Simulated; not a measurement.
# Y2Cd2, a composed functional: a self-consistent calculation at fixed positions

Program: an electronic-structure code (development build), plane waves with its own PAW datasets. The cell is a crystal's, with a point defect. It was generated, and needn't be a real material.

## Input

Lengths are in Å, energies in eV and positions fractional. Keys for the starting density, mixing and convergence are left out.

```yaml
crystal:
  lattice:
    - [3.724977, 0.022682, -3.729959]
    - [0.010312, 3.735812, -0.012371]
    - [3.747065, -0.002059, 3.752047]
  atoms:
    - { symbol: "Y", position: [0.987324, 0.504146, 0.489805] }
    - { symbol: Cd, position: [0.510163, 0.560366, 0.0179] }
    - { symbol: Cd, position: [0.029091, 0.98258, 0.001046] }
    - { symbol: "Y", position: [0.496813, 0.989982, 0.47942] }
kpoints:
  mp_grid: { grid: [4, 5, 4], shift: [0.5, 0.5, 0.5] }
magnetization:
  spin_polarized: false
scf:
  occupations: { method: fermi_dirac }
  lower_state_search: "off"
hamiltonian:
  pseudopotentials: { kind: paw }
  xc: { exchange: r2scan, correlation: pbe }
basis:
  ecutwfc: 500
```

## Result

- Free energy: -24254.2340 eV per cell, -6063.5585 eV per atom (its zero depends on the PAW datasets)
- Energy extrapolated to zero smearing: -24254.1853 eV per cell
- Valence electrons: 62
- k-points at the start of the run: 40
- Spin: not polarised

Electrons near each atom are the smooth valence density's integral over a sphere (radii in Å: Y 1.40, Cd 1.40). The spheres may overlap, only waves up to 11 Å⁻¹ are summed, and the values aren't ionic charges.

| Atom | Electrons |
|---|---|
| Y 1 | 8.89 |
| Cd 2 | 18.76 |
| Cd 3 | 18.74 |
| Y 4 | 8.91 |

Long-wave Fourier components of the smooth valence density, as the integral over the cell of the density times exp(-iG·r), in electrons:

| h k l | d, Å | Re | Im |
|---|---|---|---|
| 0 0 1 | 5.303 | 18.1 | -3.69 |
| 1 0 0 | 5.271 | -0.28 | -1.55 |
| 1 0 -1 | 3.741 | -0.26 | -4.23 |
| 1 0 1 | 3.736 | -0.04 | -0.14 |
| 0 1 0 | 3.736 | 1.00 | 7.94 |
| 1 1 0 | 3.060 | 15.6 | -7.61 |
| 0 1 -1 | 3.055 | 0.38 | 5.04 |
| 0 1 1 | 3.053 | 1.65 | 7.04 |
| 1 -1 0 | 3.036 | 15.7 | -0.04 |
| 1 1 -1 | 2.652 | 32.7 | -5.03 |
| 0 0 2 | 2.651 | 32.9 | -1.16 |
| 1 1 1 | 2.649 | 31.3 | -5.98 |
| 2 0 0 | 2.636 | 32.3 | -5.07 |
| 1 -1 -1 | 2.635 | 31.5 | 1.09 |

This state isn't known to be the ground state.
